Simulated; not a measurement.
# SiLiGaSb2TbMg2, PBE: a self-consistent calculation at fixed positions

Program: an electronic-structure code (development build), plane waves with its own PAW datasets. The cell is a stack of two films. It was generated, and needn't be a real material.

## Input

Lengths are in Å, energies in eV and positions fractional. Keys for the starting density, mixing and convergence are left out.

```yaml
crystal:
  lattice:
    - [4.50453, 2.0e-06, -5.0e-06]
    - [-3.0e-06, -6.857811, 1.0e-05]
    - [-8.0e-06, -1.1e-05, 7.285881]
  atoms:
    - { symbol: Si, position: [0.816583, 0.971797, 0.134647] }
    - { symbol: Li, position: [0.830287, 0.473438, 0.131071] }
    - { symbol: Ga, position: [0.307876, 0.72854, 0.118394] }
    - { symbol: Sb, position: [0.0877, 0.5616, 0.813596] }
    - { symbol: Sb, position: [0.066696, 0.075751, 0.390261] }
    - { symbol: Tb, position: [0.602992, 0.307295, 0.590939] }
    - { symbol: Mg, position: [0.135692, 0.953483, 0.809346] }
    - { symbol: Mg, position: [0.099927, 0.683384, 0.37241] }
kpoints:
  mp_grid: { grid: [4, 3, 3], shift: [0.5, 0.0, 0.0] }
magnetization:
  spin_polarized: false
scf:
  occupations: { method: fermi_dirac }
  lower_state_search: "off"
hamiltonian:
  pseudopotentials: { kind: paw }
  xc: pbe
basis:
  ecutwfc: 420
```

## Result

- Free energy: -31376.8063 eV per cell, -3922.1008 eV per atom (its zero depends on the PAW datasets)
- Energy extrapolated to zero smearing: -31376.3363 eV per cell
- Valence electrons: 89
- k-points at the start of the run: 18
- Spin: not polarised

Electrons near each atom are the smooth valence density's integral over a sphere (radii in Å: Si 1.40, Li 1.40, Ga 1.40, Sb 1.40, Tb 1.40, Mg 1.40). The spheres may overlap, only waves up to 11 Å⁻¹ are summed, and the values aren't ionic charges.

| Atom | Electrons |
|---|---|
| Si 1 | 3.23 |
| Li 2 | 2.58 |
| Ga 3 | 12.14 |
| Sb 4 | 13.22 |
| Sb 5 | 13.39 |
| Tb 6 | 16.81 |
| Mg 7 | 8.85 |
| Mg 8 | 9.25 |

Long-wave Fourier components of the smooth valence density, as its integral over the cell times exp(-iG·r), in electrons:

| h k l | d, Å | Re | Im |
|---|---|---|---|
| 0 0 1 | 7.286 | -9.72 | 2.52 |
| 0 1 0 | 6.858 | -2.53 | 6.11 |
| 0 1 1 | 4.994 | 7.07 | 12.5 |
| 0 1 -1 | 4.994 | -14.7 | 31.2 |
| 1 0 0 | 4.505 | 19.1 | -19.1 |
| 1 0 -1 | 3.831 | 5.08 | -7.11 |
| 1 0 1 | 3.831 | -2.72 | -11.6 |
| 1 -1 0 | 3.765 | -16.3 | -16.7 |
| 1 1 0 | 3.765 | 29.5 | 8.46 |
| 0 0 2 | 3.643 | -5.11 | 4.66 |
| 0 2 0 | 3.429 | -1.83 | -9.44 |
| 1 -1 -1 | 3.345 | -20.9 | 16.8 |
| 1 1 -1 | 3.345 | 0.55 | -0.37 |
| 1 1 1 | 3.345 | -16.5 | -9.84 |

This state isn't known to be the ground state.
